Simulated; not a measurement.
# PrB6, a composed functional: a self-consistent calculation at fixed positions

Program: an electronic-structure code (development build), plane waves with its own PAW datasets. The cell matches entry 5910067 of the Crystallography Open Database, at 0.994 times its volume per atom.

## Input

Lengths are in Å, energies in eV and positions fractional. Keys for the starting density, mixing and convergence are left out.

```yaml
crystal:
  lattice:
    - [4.113038, 0.0, 0.0]
    - [0.0, 4.113038, 0.0]
    - [0.0, 0.0, 4.113038]
  atoms:
    - { symbol: Pr, position: [0.0, 0.0, 0.0] }
    - { symbol: B, position: [0.5, 0.5, 0.207] }
    - { symbol: B, position: [0.5, 0.5, 0.793] }
    - { symbol: B, position: [0.207, 0.5, 0.5] }
    - { symbol: B, position: [0.793, 0.5, 0.5] }
    - { symbol: B, position: [0.5, 0.207, 0.5] }
    - { symbol: B, position: [0.5, 0.793, 0.5] }
kpoints:
  mp_grid: { grid: [5, 5, 5], shift: [0.5, 0.5, 0.5] }
magnetization:
  spin_polarized: false
scf:
  occupations: { method: fermi_dirac }
  lower_state_search: "off"
hamiltonian:
  pseudopotentials: { kind: paw }
  xc: { exchange: b88, correlation: pbe }
basis:
  ecutwfc: 420
```

## Result

- Free energy: -7902.1296 eV per cell, -1128.8757 eV per atom (its zero depends on the PAW datasets)
- Energy extrapolated to zero smearing: -7901.9272 eV per cell
- Valence electrons: 31
- k-points at the start of the run: 10
- Spin: not polarised

Electrons near each atom are the smooth valence density's integral over a sphere (radii in Å: Pr 1.40, B 1.15). The spheres may overlap, only waves up to 11 Å⁻¹ are summed, and the values aren't ionic charges.

| Atom | Electrons |
|---|---|
| Pr 1 | 10.39 |
| B 2 | 3.72 |
| B 3 | 3.72 |
| B 4 | 3.72 |
| B 5 | 3.72 |
| B 6 | 3.72 |
| B 7 | 3.72 |

Long-wave Fourier components of the smooth valence density, as its integral over the cell times exp(-iG·r), in electrons:

| h k l | d, Å | Re | Im |
|---|---|---|---|
| 0 0 1 | 4.113 | 0.93 | 0.00 |
| 0 1 0 | 4.113 | 0.93 | 0.00 |
| 1 0 0 | 4.113 | 0.93 | 0.00 |
| 0 1 1 | 2.908 | 6.62 | 0.00 |
| 0 1 -1 | 2.908 | 6.62 | 0.00 |
| 1 0 1 | 2.908 | 6.62 | 0.00 |
| 1 0 -1 | 2.908 | 6.62 | 0.00 |
| 1 1 0 | 2.908 | 6.62 | 0.00 |
| 1 -1 0 | 2.908 | 6.62 | 0.00 |
| 1 1 1 | 2.375 | 5.28 | 0.00 |
| 1 1 -1 | 2.375 | 5.28 | 0.00 |
| 1 -1 1 | 2.375 | 5.28 | 0.00 |
| 1 -1 -1 | 2.375 | 5.28 | 0.00 |
| 0 0 2 | 2.057 | 4.07 | 0.00 |

This state isn't known to be the ground state.
